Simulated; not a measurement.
# SnGa4O8, PBE: a self-consistent calculation at fixed positions

Program: an electronic-structure code (development build), plane waves with its own PAW datasets. The cell is a known structure type with other elements put in, then strained and with its atoms displaced. It was generated, and needn't be a real material.

## Input

Lengths are in Å, energies in eV and positions fractional. Keys for the starting density, mixing and convergence are left out.

```yaml
crystal:
  lattice:
    - [0.004229, 3.072215, 0.00408]
    - [6.233325, -1.527545, -0.008144]
    - [-0.683724, 1.524693, -7.898533]
  atoms:
    - { symbol: Sn, position: [0.011793, 0.006339, 0.998653] }
    - { symbol: Ga, position: [0.744933, 0.159086, 0.639692] }
    - { symbol: Ga, position: [0.235171, 0.844801, 0.358448] }
    - { symbol: Ga, position: [0.45893, 0.643272, 0.714645] }
    - { symbol: Ga, position: [0.544604, 0.3596, 0.278841] }
    - { symbol: O, position: [0.146631, 0.105371, 0.782639] }
    - { symbol: O, position: [0.824134, 0.897263, 0.220231] }
    - { symbol: O, position: [0.645155, 0.830927, 0.536609] }
    - { symbol: O, position: [0.367067, 0.165999, 0.4569] }
    - { symbol: O, position: [0.437003, 0.799985, 0.919177] }
    - { symbol: O, position: [0.572159, 0.205982, 0.065933] }
    - { symbol: O, position: [0.91391, 0.480116, 0.698337] }
    - { symbol: O, position: [0.118749, 0.529146, 0.302513] }
kpoints:
  mp_grid: { grid: [6, 3, 3], shift: [0.0, 0.0, 0.0] }
magnetization:
  spin_polarized: false
scf:
  occupations: { method: fermi_dirac }
  lower_state_search: "off"
hamiltonian:
  pseudopotentials: { kind: paw }
  xc: pbe
basis:
  ecutwfc: 420
```

## Result

- Free energy: -25698.2780 eV per cell, -1976.7906 eV per atom (its zero depends on the PAW datasets)
- Energy extrapolated to zero smearing: -25698.2780 eV per cell
- Valence electrons: 114
- k-points at the start of the run: 28
- Spin: not polarised

Electrons near each atom are the smooth valence density's integral over a sphere (radii in Å: Sn 1.40, Ga 1.40, O 0.95). The spheres may overlap, only waves up to 11 Å⁻¹ are summed, and the values aren't ionic charges.

| Atom | Electrons |
|---|---|
| Sn 1 | 13.22 |
| Ga 2 | 12.54 |
| Ga 3 | 12.72 |
| Ga 4 | 13.31 |
| Ga 5 | 13.02 |
| O 6 | 5.84 |
| O 7 | 5.81 |
| O 8 | 5.73 |
| O 9 | 5.72 |
| O 10 | 5.81 |
| O 11 | 5.82 |
| O 12 | 5.78 |
| O 13 | 5.76 |

Long-wave Fourier components of the smooth valence density, as its integral over the cell times exp(-iG·r), in electrons:

| h k l | d, Å | Re | Im |
|---|---|---|---|
| 0 0 1 | 7.901 | -9.83 | 0.18 |
| 0 1 0 | 6.213 | 16.7 | -0.21 |
| 0 1 -1 | 5.100 | 10.2 | -1.21 |
| 0 1 1 | 4.693 | 7.15 | -1.10 |
| 0 0 2 | 3.951 | -15.2 | 0.54 |
| 0 1 -2 | 3.471 | 36.0 | -2.41 |
| 0 1 2 | 3.212 | 11.9 | 0.25 |
| 0 2 0 | 3.106 | -3.83 | -0.77 |
| 0 2 -1 | 2.979 | -22.9 | 0.60 |
| 1 0 0 | 2.945 | -10.6 | -0.20 |
| 1 -1 1 | 2.939 | -10.3 | -0.66 |
| 1 0 1 | 2.920 | 1.07 | -0.10 |
| 1 -1 0 | 2.920 | -1.86 | -0.02 |
| 0 2 1 | 2.810 | 38.9 | -0.71 |

This state isn't known to be the ground state.
